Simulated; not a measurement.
# Ag4Cd4, HSE06: a self-consistent calculation at fixed positions

Program: an electronic-structure code (development build), plane waves with its own PAW datasets. The cell is a known structure type with other elements put in, at an estimated volume. It was generated, and needn't be a real material.

## Input

Lengths are in Å, energies in eV and positions fractional. Keys for the starting density, mixing and convergence are left out.

```yaml
crystal:
  lattice:
    - [3.918074, 0.0, 0.0]
    - [0.0, 3.918074, 0.0]
    - [0.0, 0.0, 12.366702]
  atoms:
    - { symbol: Ag, position: [0.0, 0.0, 0.0] }
    - { symbol: Ag, position: [0.5, 0.0, 0.5] }
    - { symbol: Ag, position: [0.5, 0.5, 0.0] }
    - { symbol: Ag, position: [0.0, 0.5, 0.5] }
    - { symbol: Cd, position: [0.25, 0.25, 0.153] }
    - { symbol: Cd, position: [0.25, 0.25, 0.653] }
    - { symbol: Cd, position: [0.75, 0.75, 0.347] }
    - { symbol: Cd, position: [0.75, 0.75, 0.847] }
kpoints:
  mp_grid: { grid: [3, 3, 1], shift: [0, 0, 0] }
magnetization:
  spin_polarized: false
scf:
  occupations: { method: fermi_dirac, width: 0.1038 }
hamiltonian:
  pseudopotentials: { kind: paw }
  xc: hse06
basis:
  ecutwfc: 420
```

## Result

The hybrid ran on the mesh above. Its free energy and density were then corrected to a 5×5×2 mesh, by adding the change that a PBE run showed between the two meshes.

- Free energy: -63400.4963 eV per cell, -7925.0620 eV per atom (its zero depends on the PAW datasets)
- Valence electrons: 156
- k-points at the start of the run: 3
- Spin: not polarised

Electrons near each atom are the smooth valence density's integral over a sphere (radii in Å: Ag 1.40, Cd 1.40). The spheres may overlap, only waves up to 11 Å⁻¹ are summed, and the values aren't ionic charges.

| Atom | Electrons |
|---|---|
| Ag 1 | 18.41 |
| Ag 2 | 18.41 |
| Ag 3 | 18.41 |
| Ag 4 | 18.41 |
| Cd 5 | 18.93 |
| Cd 6 | 18.93 |
| Cd 7 | 18.93 |
| Cd 8 | 18.93 |

Long-wave Fourier components of the smooth valence density, as its integral over the cell times exp(-iG·r), in electrons:

| h k l | d, Å | Re | Im |
|---|---|---|---|
| 0 0 2 | 6.183 | 43.7 | 0.00 |
| 0 1 2 | 3.310 | -53.7 | 0.00 |
| 0 1 -2 | 3.310 | 53.7 | 0.00 |
| 1 0 2 | 3.310 | -53.7 | 0.00 |
| 1 0 -2 | 3.310 | 53.7 | 0.00 |
| 0 0 4 | 3.092 | 9.63 | 0.00 |
| 1 1 0 | 2.771 | -50.8 | 0.00 |
| 1 -1 0 | 2.771 | 50.8 | 0.00 |
| 1 1 1 | 2.704 | 46.5 | 0.00 |
| 1 1 -1 | 2.704 | 46.5 | 0.00 |
| 1 -1 1 | 2.704 | 46.5 | 0.00 |
| 1 -1 -1 | 2.704 | 46.5 | 0.00 |
| 1 1 2 | 2.528 | 16.2 | 0.00 |
| 1 1 -2 | 2.528 | 16.2 | 0.00 |

This state isn't known to be the ground state.
